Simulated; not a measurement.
# Cu3AuSe4Mn4As4, PBE: a self-consistent calculation at fixed positions

Program: an electronic-structure code (development build), plane waves with its own PAW datasets. The cell is a stack of two films. It was generated, and needn't be a real material.

## Input

Lengths are in Å, energies in eV and positions fractional. Keys for the starting density, mixing and convergence are left out.

```yaml
crystal:
  lattice:
    - [5.648682, 0.013289, -0.016978]
    - [-0.014015, -5.810455, 0.015341]
    - [-0.027933, -0.02393, 9.014352]
  atoms:
    - { symbol: Cu, position: [0.137316, 0.31325, 0.375235] }
    - { symbol: Cu, position: [0.642325, 0.811965, 0.376618] }
    - { symbol: Cu, position: [0.138903, 0.814901, 0.075973] }
    - { symbol: Au, position: [0.137154, 0.811732, 0.373863] }
    - { symbol: Se, position: [0.89229, 0.568371, 0.225682] }
    - { symbol: Se, position: [0.372163, 0.569401, 0.523805] }
    - { symbol: Se, position: [0.38633, 0.054863, 0.224055] }
    - { symbol: Se, position: [0.89067, 0.057072, 0.519297] }
    - { symbol: Mn, position: [0.093866, 0.624787, 0.68933] }
    - { symbol: Mn, position: [0.554815, 0.11524, 0.884862] }
    - { symbol: Mn, position: [0.582893, 0.718375, 0.696568] }
    - { symbol: Mn, position: [0.059568, 0.210836, 0.885984] }
    - { symbol: As, position: [0.276711, 0.986563, 0.695025] }
    - { symbol: As, position: [0.372869, 0.486361, 0.884238] }
    - { symbol: As, position: [0.774398, 0.348439, 0.690301] }
    - { symbol: As, position: [0.874316, 0.845706, 0.886064] }
kpoints:
  mp_grid: { grid: [3, 3, 2], shift: [0.0, 0.0, 0.0] }
magnetization:
  spin_polarized: false
scf:
  occupations: { method: fermi_dirac }
  lower_state_search: "off"
hamiltonian:
  pseudopotentials: { kind: paw }
  xc: pbe
basis:
  ecutwfc: 420
```

## Result

- Free energy: -89915.1426 eV per cell, -5619.6964 eV per atom (its zero depends on the PAW datasets)
- Energy extrapolated to zero smearing: -89914.8282 eV per cell
- Valence electrons: 260
- k-points at the start of the run: 10
- Spin: not polarised

Electrons near each atom are the smooth valence density's integral over a sphere (radii in Å: Cu 1.40, Au 1.40, Se 1.40, Mn 1.40, As 1.40). The spheres may overlap, only waves up to 11 Å⁻¹ are summed, and the values aren't ionic charges.

| Atom | Electrons |
|---|---|
| Cu 1 | 18.60 |
| Cu 2 | 18.66 |
| Cu 3 | 18.66 |
| Au 4 | 18.29 |
| Se 5 | 15.17 |
| Se 6 | 15.70 |
| Se 7 | 15.15 |
| Se 8 | 15.30 |
| Mn 9 | 14.99 |
| Mn 10 | 14.53 |
| Mn 11 | 15.09 |
| Mn 12 | 14.56 |
| As 13 | 14.32 |
| As 14 | 14.18 |
| As 15 | 14.29 |
| As 16 | 14.33 |

Long-wave Fourier components of the smooth valence density, as its integral over the cell times exp(-iG·r), in electrons:

| h k l | d, Å | Re | Im |
|---|---|---|---|
| 0 0 1 | 9.014 | -24.8 | 18.1 |
| 0 1 0 | 5.810 | 14.9 | 34.3 |
| 1 0 0 | 5.649 | 22.9 | -28.2 |
| 0 1 1 | 4.896 | 23.9 | -19.0 |
| 0 1 -1 | 4.872 | -4.17 | -1.16 |
| 1 0 -1 | 4.800 | 14.0 | 11.2 |
| 1 0 1 | 4.773 | -11.9 | -16.6 |
| 0 0 2 | 4.507 | -21.2 | 36.1 |
| 1 -1 0 | 4.060 | -1.13 | 3.00 |
| 1 1 0 | 4.041 | -3.04 | 0.31 |
| 1 -1 -1 | 3.713 | 12.1 | -42.6 |
| 1 -1 1 | 3.691 | -23.8 | -32.9 |
| 1 1 -1 | 3.688 | 1.76 | -12.7 |
| 1 1 1 | 3.686 | -6.90 | 49.0 |

This state isn't known to be the ground state.
